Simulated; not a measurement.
# MoS2, a composed functional: a self-consistent calculation at fixed positions

Program: an electronic-structure code (development build), plane waves with its own PAW datasets. The cell is a slab in vacuum. It was generated, and needn't be a real material.

## Input

Lengths are in Å, energies in eV and positions fractional. Keys for the starting density, mixing and convergence are left out.

```yaml
crystal:
  lattice:
    - [6.429581, 0.0, 0.0]
    - [0.78456, -3.053342, 0.0]
    - [0.0, 0.0, 18.31414999]
  atoms:
    - { symbol: Mo, position: [0.965873, 0.690878, 0.4930846] }
    - { symbol: S, position: [0.196685, 0.16794, 0.46412201] }
    - { symbol: S, position: [0.732774, 0.37965, 0.535878] }
kpoints:
  mp_grid: { grid: [3, 6, 1], shift: [0.0, 0.5, 0.0] }
magnetization:
  spin_polarized: false
scf:
  occupations: { method: fermi_dirac }
  lower_state_search: "off"
hamiltonian:
  pseudopotentials: { kind: paw }
  xc: { exchange: r2scan, correlation: pbesol }
efield:
  axis: 3
  dipole_correction: true
basis:
  ecutwfc: 500
```

## Result

- Free energy: -6790.4194 eV per cell, -2263.4731 eV per atom (its zero depends on the PAW datasets)
- Energy extrapolated to zero smearing: -6790.3875 eV per cell
- Valence electrons: 26
- k-points at the start of the run: 9
- Spin: not polarised

Electrons near each atom are the smooth valence density's integral over a sphere (radii in Å: Mo 1.40, S 1.32). The spheres may overlap, only waves up to 11 Å⁻¹ are summed, and the values aren't ionic charges.

| Atom | Electrons |
|---|---|
| Mo 1 | 13.15 |
| S 2 | 5.79 |
| S 3 | 5.53 |

Long-wave Fourier components of the smooth valence density, as its integral over the cell times exp(-iG·r), in electrons:

| h k l | d, Å | Re | Im |
|---|---|---|---|
| 0 0 1 | 18.314 | -25.1 | -0.59 |
| 0 0 2 | 9.157 | 22.7 | 1.11 |
| 1 0 0 | 6.227 | 12.7 | 2.80 |
| 0 0 3 | 6.105 | -19.3 | -1.52 |
| 1 0 1 | 5.896 | -14.4 | -3.69 |
| 1 0 -1 | 5.896 | -10.5 | -1.77 |
| 1 0 2 | 5.149 | 15.2 | 4.34 |
| 1 0 -2 | 5.149 | 8.14 | 0.78 |
| 0 0 4 | 4.579 | 15.5 | 1.79 |
| 1 0 3 | 4.359 | -15.1 | -4.67 |
| 1 0 -3 | 4.359 | -6.04 | 0.07 |
| 1 0 4 | 3.689 | 14.1 | 4.71 |
| 1 0 -4 | 3.689 | 4.44 | -0.69 |
| 0 0 5 | 3.663 | -11.8 | -1.95 |

This state isn't known to be the ground state.
